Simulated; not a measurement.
# Yb12Mg12Pd12, PBE: a self-consistent calculation at fixed positions

Program: an electronic-structure code (development build), plane waves with its own PAW datasets. The cell is a slab in vacuum. It was generated, and needn't be a real material.

## Input

Lengths are in Å, energies in eV and positions fractional. Keys for the starting density, mixing and convergence are left out.

```yaml
crystal:
  lattice:
    - [7.367558, 0.0, 0.0]
    - [0.016473, 8.60687, 0.0]
    - [0.0, 0.0, 27.95216277]
  atoms:
    - { symbol: Yb, position: [0.050855, 0.694871, 0.37533699] }
    - { symbol: Yb, position: [0.033296, 0.67859, 0.53945309] }
    - { symbol: Yb, position: [0.012313, 0.679408, 0.68865698] }
    - { symbol: Yb, position: [0.427185, 0.158613, 0.30409096] }
    - { symbol: Yb, position: [0.485516, 0.166376, 0.46450626] }
    - { symbol: Yb, position: [0.481475, 0.182047, 0.61243139] }
    - { symbol: Yb, position: [0.503675, 0.82951, 0.37042188] }
    - { symbol: Yb, position: [0.540375, 0.823427, 0.53017963] }
    - { symbol: Yb, position: [0.527257, 0.82125, 0.69590904] }
    - { symbol: Yb, position: [0.007531, 0.321735, 0.3090259] }
    - { symbol: Yb, position: [0.978908, 0.333291, 0.46170093] }
    - { symbol: Yb, position: [0.941246, 0.342488, 0.61094116] }
    - { symbol: Mg, position: [0.174825, 0.051169, 0.3875777] }
    - { symbol: Mg, position: [0.143403, 0.039421, 0.54163061] }
    - { symbol: Mg, position: [0.130235, 0.059198, 0.69321358] }
    - { symbol: Mg, position: [0.372351, 0.575777, 0.30635604] }
    - { symbol: Mg, position: [0.341905, 0.565866, 0.45341793] }
    - { symbol: Mg, position: [0.380092, 0.558582, 0.61157641] }
    - { symbol: Mg, position: [0.596471, 0.451625, 0.38181916] }
    - { symbol: Mg, position: [0.620538, 0.450877, 0.52976247] }
    - { symbol: Mg, position: [0.633534, 0.452791, 0.68969865] }
    - { symbol: Mg, position: [0.853228, 0.928419, 0.30419505] }
    - { symbol: Mg, position: [0.83619, 0.928619, 0.4618521] }
    - { symbol: Mg, position: [0.856906, 0.929534, 0.61240909] }
    - { symbol: Pd, position: [0.238707, 0.356491, 0.37992581] }
    - { symbol: Pd, position: [0.29804, 0.381654, 0.53568456] }
    - { symbol: Pd, position: [0.253965, 0.353352, 0.6893137] }
    - { symbol: Pd, position: [0.225484, 0.852961, 0.30590584] }
    - { symbol: Pd, position: [0.231146, 0.858283, 0.45761271] }
    - { symbol: Pd, position: [0.233271, 0.894871, 0.61156154] }
    - { symbol: Pd, position: [0.767392, 0.136695, 0.38484754] }
    - { symbol: Pd, position: [0.77039, 0.113491, 0.53280488] }
    - { symbol: Pd, position: [0.74974, 0.126682, 0.6885248] }
    - { symbol: Pd, position: [0.70893, 0.631188, 0.30644774] }
    - { symbol: Pd, position: [0.73419, 0.626119, 0.45959858] }
    - { symbol: Pd, position: [0.691501, 0.647478, 0.60918163] }
kpoints:
  mp_grid: { grid: [3, 2, 1], shift: [0.5, 0.0, 0.0] }
magnetization:
  spin_polarized: false
scf:
  occupations: { method: cold, width: 0.0142 }
  lower_state_search: "off"
hamiltonian:
  pseudopotentials: { kind: paw }
  xc: pbe
efield:
  axis: 3
  dipole_correction: true
basis:
  ecutwfc: 420
```

## Result

- Free energy: -272312.5727 eV per cell, -7564.2381 eV per atom (its zero depends on the PAW datasets)
- Energy extrapolated to zero smearing: -272312.5720 eV per cell
- Valence electrons: 624
- k-points at the start of the run: 4
- Spin: not polarised

Electrons near each atom are the smooth valence density's integral over a sphere (radii in Å: Yb 1.40, Mg 1.40, Pd 1.40). The spheres may overlap, only waves up to 11 Å⁻¹ are summed, and the values aren't ionic charges.

| Atom | Electrons |
|---|---|
| Yb 1 | 22.07 |
| Yb 2 | 22.01 |
| Yb 3 | 21.96 |
| Yb 4 | 22.01 |
| Yb 5 | 22.03 |
| Yb 6 | 22.01 |
| Yb 7 | 22.10 |
| Yb 8 | 22.06 |
| Yb 9 | 21.98 |
| Yb 10 | 22.05 |
| Yb 11 | 21.98 |
| Yb 12 | 21.97 |
| Mg 13 | 9.08 |
| Mg 14 | 9.09 |
| Mg 15 | 8.87 |
| Mg 16 | 9.07 |
| Mg 17 | 9.04 |
| Mg 18 | 9.11 |
| Mg 19 | 8.97 |
| Mg 20 | 9.16 |
| Mg 21 | 8.88 |
| Mg 22 | 8.87 |
| Mg 23 | 9.05 |
| Mg 24 | 9.03 |
| Pd 25 | 17.36 |
| Pd 26 | 17.32 |
| Pd 27 | 17.14 |
| Pd 28 | 17.33 |
| Pd 29 | 17.31 |
| Pd 30 | 17.30 |
| Pd 31 | 17.17 |
| Pd 32 | 17.32 |
| Pd 33 | 17.16 |
| Pd 34 | 17.23 |
| Pd 35 | 17.27 |
| Pd 36 | 17.35 |

Long-wave Fourier components of the smooth valence density, as the integral over the cell of the density times exp(-iG·r), in electrons:

| h k l | d, Å | Re | Im |
|---|---|---|---|
| 0 0 1 | 27.952 | -428 | -8.57 |
| 0 0 2 | 13.976 | 51.1 | 3.86 |
| 0 0 3 | 9.317 | 139 | 9.55 |
| 0 1 0 | 8.607 | 5.68 | 12.0 |
| 0 1 1 | 8.226 | -4.60 | -7.27 |
| 0 1 -1 | 8.226 | 0.32 | -5.23 |
| 1 0 0 | 7.367 | -12.1 | -10.6 |
| 0 1 2 | 7.329 | -5.28 | -1.92 |
| 0 1 -2 | 7.329 | -0.86 | -5.40 |
| 1 0 1 | 7.124 | -12.9 | 1.17 |
| 1 0 -1 | 7.124 | 29.3 | 4.74 |
| 0 0 4 | 6.988 | -48.2 | -16.5 |
| 1 0 2 | 6.517 | 19.4 | 14.1 |
| 1 0 -2 | 6.517 | -23.3 | 7.83 |

This state isn't known to be the ground state.
